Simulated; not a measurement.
# La2Ni2O6, PBE: a self-consistent calculation at fixed positions

Program: an electronic-structure code (development build), plane waves with its own PAW datasets. The cell matches entry 1000310 of the Crystallography Open Database, at 0.982 times its volume per atom.

## Input

Lengths are in Å, energies in eV and positions fractional. Keys for the starting density, mixing and convergence are left out.

```yaml
crystal:
  lattice:
    - [2.711917, 1.565729, 4.355198]
    - [-2.711917, 1.565729, 4.355198]
    - [0.0, -3.131449, 4.355198]
  atoms:
    - { symbol: La, position: [0.25, 0.25, 0.25] }
    - { symbol: La, position: [0.75, 0.75, 0.75] }
    - { symbol: Ni, position: [0.0, 0.0, 0.0] }
    - { symbol: Ni, position: [0.5, 0.5, 0.5] }
    - { symbol: O, position: [0.7956, 0.7044, 0.25] }
    - { symbol: O, position: [0.25, 0.7956, 0.7044] }
    - { symbol: O, position: [0.7044, 0.25, 0.7956] }
    - { symbol: O, position: [0.2044, 0.2956, 0.75] }
    - { symbol: O, position: [0.75, 0.2044, 0.2956] }
    - { symbol: O, position: [0.2956, 0.75, 0.2044] }
kpoints:
  mp_grid: { grid: [4, 4, 4], shift: [0.5, 0.5, 0.5] }
magnetization:
  spin_polarized: false
scf:
  occupations: { method: methfessel_paxton, width: 0.0592 }
  lower_state_search: "off"
hamiltonian:
  pseudopotentials: { kind: paw }
  xc: pbe
basis:
  ecutwfc: 420
```

## Result

- Free energy: -27590.8013 eV per cell, -2759.0801 eV per atom (its zero depends on the PAW datasets)
- Energy extrapolated to zero smearing: -27590.8008 eV per cell
- Valence electrons: 94
- k-points at the start of the run: 10
- Spin: not polarised

Electrons near each atom are the smooth valence density's integral over a sphere (radii in Å: La 1.40, Ni 1.38, O 0.95). The spheres may overlap, only waves up to 11 Å⁻¹ are summed, and the values aren't ionic charges.

| Atom | Electrons |
|---|---|
| La 1 | 8.21 |
| La 2 | 8.21 |
| Ni 3 | 18.68 |
| Ni 4 | 18.68 |
| O 5 | 5.68 |
| O 6 | 5.68 |
| O 7 | 5.68 |
| O 8 | 5.68 |
| O 9 | 5.68 |
| O 10 | 5.68 |

Long-wave Fourier components of the smooth valence density, as its integral over the cell times exp(-iG·r), in electrons:

| h k l | d, Å | Re | Im |
|---|---|---|---|
| 0 1 1 | 3.814 | 27.5 | 0.00 |
| 1 0 1 | 3.814 | 27.5 | 0.00 |
| 1 1 0 | 3.814 | 27.5 | 0.00 |
| 1 -1 0 | 2.712 | 23.2 | 0.00 |
| 0 1 -1 | 2.712 | 23.2 | 0.00 |
| 1 0 -1 | 2.712 | 23.2 | 0.00 |
| 1 1 2 | 2.682 | 24.3 | 0.00 |
| 1 2 1 | 2.682 | 24.3 | 0.00 |
| 2 1 1 | 2.682 | 24.3 | 0.00 |
| 0 1 2 | 2.302 | 8.01 | 0.00 |
| 0 2 1 | 2.302 | -8.01 | 0.00 |
| 1 0 2 | 2.302 | -8.01 | 0.00 |
| 2 0 1 | 2.302 | 8.01 | 0.00 |
| 1 2 0 | 2.302 | 8.01 | 0.00 |

This state isn't known to be the ground state.
